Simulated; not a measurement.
# Fe4O4Cl4, r2SCAN +U: a self-consistent calculation at fixed positions

Program: an electronic-structure code (development build), plane waves with its own PAW datasets. The cell matches entry 9009191 of the Crystallography Open Database, at 1.026 times its volume per atom.

## Input

Lengths are in Å, energies in eV and positions fractional. Keys for the starting density, mixing and convergence are left out.

```yaml
crystal:
  lattice:
    - [3.78221085, 0.0, 7.71571013]
    - [0.0, 3.32834554, 0.0]
    - [3.78221085, 0.0, -7.71571013]
  atoms:
    - { symbol: Fe, position: [0.0485, 0.5, 0.9515], spin: 4.0 }
    - { symbol: Fe, position: [0.5485, 0.5, 0.4515], spin: -4.0 }
    - { symbol: Fe, position: [0.2015, 0.0, 0.2985], spin: 4.0 }
    - { symbol: Fe, position: [0.7015, 0.0, 0.7985], spin: -4.0 }
    - { symbol: O, position: [0.4585, 0.0, 0.5415] }
    - { symbol: O, position: [0.9585, 0.0, 0.0415] }
    - { symbol: O, position: [0.2915, 0.5, 0.2085] }
    - { symbol: O, position: [0.7915, 0.5, 0.7085] }
    - { symbol: Cl, position: [0.1525, 0.0, 0.8475] }
    - { symbol: Cl, position: [0.6525, 0.0, 0.3475] }
    - { symbol: Cl, position: [0.0975, 0.5, 0.4025] }
    - { symbol: Cl, position: [0.5975, 0.5, 0.9025] }
kpoints:
  mp_grid: { grid: [3, 5, 3], shift: [0.0, 0.0, 0.0] }
magnetization:
  spin_polarized: true
scf:
  occupations: { method: tetrahedron }
hamiltonian:
  pseudopotentials: { kind: paw }
  xc: r2scan
  hubbard:
    projectors: all-electron-ortho-atomic
    sites: [{ species: Fe, l: d, u_eff: 6.46 }]
basis:
  ecutwfc: 500
```

## Result

- Free energy: -24548.0113 eV per cell, -2045.6676 eV per atom (its zero depends on the PAW datasets)
- Valence electrons: 116
- k-points at the start of the run: 15
- Spin: collinear
- Total spin moment of the cell: about 0.0 μB

Electrons near each atom are the smooth valence density's integral over a sphere (radii in Å: Fe 1.40, O 0.95, Cl 1.28). The spheres may overlap, only waves up to 11 Å⁻¹ are summed, and the values aren't ionic charges. The spin moments are the program's own, from other spheres that don't overlap.

| Atom | Electrons | Spin moment, μB |
|---|---|---|
| Fe 1 | 15.77 | 3.93 |
| Fe 2 | 15.77 | -3.93 |
| Fe 3 | 15.77 | 3.93 |
| Fe 4 | 15.77 | -3.93 |
| O 5 | 5.82 | -0.15 |
| O 6 | 5.82 | 0.15 |
| O 7 | 5.82 | 0.15 |
| O 8 | 5.82 | -0.15 |
| Cl 9 | 6.33 | 0.16 |
| Cl 10 | 6.33 | -0.16 |
| Cl 11 | 6.33 | 0.16 |
| Cl 12 | 6.33 | -0.16 |

Long-wave Fourier components of the smooth valence density, as its integral over the cell times exp(-iG·r), in electrons:

| h k l | d, Å | Re | Im |
|---|---|---|---|
| 1 0 -1 | 7.716 | 60.0 | 0.00 |
| 2 0 -2 | 3.858 | 12.9 | 0.00 |
| 0 0 2 | 3.396 | 0.00 | 32.6 |
| 2 0 0 | 3.396 | 0.00 | -32.7 |
| 1 1 -1 | 3.056 | 0.00 | 21.0 |
| 1 -1 -1 | 3.056 | 0.00 | 21.0 |
| 1 0 -3 | 2.701 | 0.00 | -17.5 |
| 3 0 -1 | 2.701 | 0.00 | -17.5 |
| 3 0 -3 | 2.572 | -1.02 | 0.00 |
| 2 1 -2 | 2.520 | 0.00 | 57.8 |
| 2 -1 -2 | 2.520 | 0.00 | 57.8 |
| 1 1 1 | 2.499 | -13.6 | 0.00 |
| 1 -1 1 | 2.499 | -13.6 | 0.00 |
| 0 1 2 | 2.377 | -21.3 | 0.00 |

This state isn't known to be the ground state.
